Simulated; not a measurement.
# NdRh3, r2SCAN: a self-consistent calculation at fixed positions

Program: an electronic-structure code (development build), plane waves with its own PAW datasets. The cell is a known structure type with other elements put in, then strained and with its atoms displaced. It was generated, and needn't be a real material.

## Input

Lengths are in Å, energies in eV and positions fractional. Keys for the starting density, mixing and convergence are left out.

```yaml
crystal:
  lattice:
    - [4.138859, -0.002616, -0.002714]
    - [-0.002616, 4.140672, 0.00345]
    - [-0.002714, 0.00345, 4.138385]
  atoms:
    - { symbol: Nd, position: [0.001088, 0.005027, 0.004748] }
    - { symbol: Rh, position: [0.996082, 0.494571, 0.504297] }
    - { symbol: Rh, position: [0.520916, 0.993657, 0.481765] }
    - { symbol: Rh, position: [0.49896, 0.505102, 0.995733] }
kpoints:
  mp_grid: { grid: [4, 4, 4], shift: [0.5, 0.5, 0.5] }
magnetization:
  spin_polarized: false
scf:
  occupations: { method: methfessel_paxton, width: 0.042 }
  lower_state_search: standard
hamiltonian:
  pseudopotentials: { kind: paw }
  xc: r2scan
basis:
  ecutwfc: 500
```

## Result

- Free energy: -26589.9975 eV per cell, -6647.4994 eV per atom (its zero depends on the PAW datasets)
- Energy extrapolated to zero smearing: -26589.9965 eV per cell
- Valence electrons: 65
- k-points at the start of the run: 32
- Spin: not polarised

Electrons near each atom are the smooth valence density's integral over a sphere (radii in Å: Nd 1.40, Rh 1.40). The spheres may overlap, only waves up to 11 Å⁻¹ are summed, and the values aren't ionic charges.

| Atom | Electrons |
|---|---|
| Nd 1 | 11.71 |
| Rh 2 | 16.18 |
| Rh 3 | 16.19 |
| Rh 4 | 16.18 |

Long-wave Fourier components of the smooth valence density, as the integral over the cell of the density times exp(-iG·r), in electrons:

| h k l | d, Å | Re | Im |
|---|---|---|---|
| 0 1 0 | 4.141 | -4.17 | 0.21 |
| 1 0 0 | 4.139 | -4.05 | 1.92 |
| 0 0 1 | 4.138 | -4.08 | -1.08 |
| 0 1 1 | 2.929 | -4.11 | -1.88 |
| 1 -1 0 | 2.929 | -4.08 | 2.47 |
| 1 0 -1 | 2.928 | -4.52 | -2.75 |
| 1 1 0 | 2.925 | -4.17 | -0.16 |
| 0 1 -1 | 2.925 | -4.19 | 2.05 |
| 1 0 1 | 2.925 | -4.21 | -0.73 |
| 1 -1 -1 | 2.393 | 29.7 | -1.91 |
| 1 1 1 | 2.389 | 30.0 | 0.17 |
| 1 1 -1 | 2.389 | 29.7 | -1.49 |
| 1 -1 1 | 2.389 | 29.9 | -0.26 |
| 0 2 0 | 2.070 | 24.3 | 0.38 |

This state isn't known to be the ground state. Spin polarisation was switched off, and a magnetic state may lie much lower.
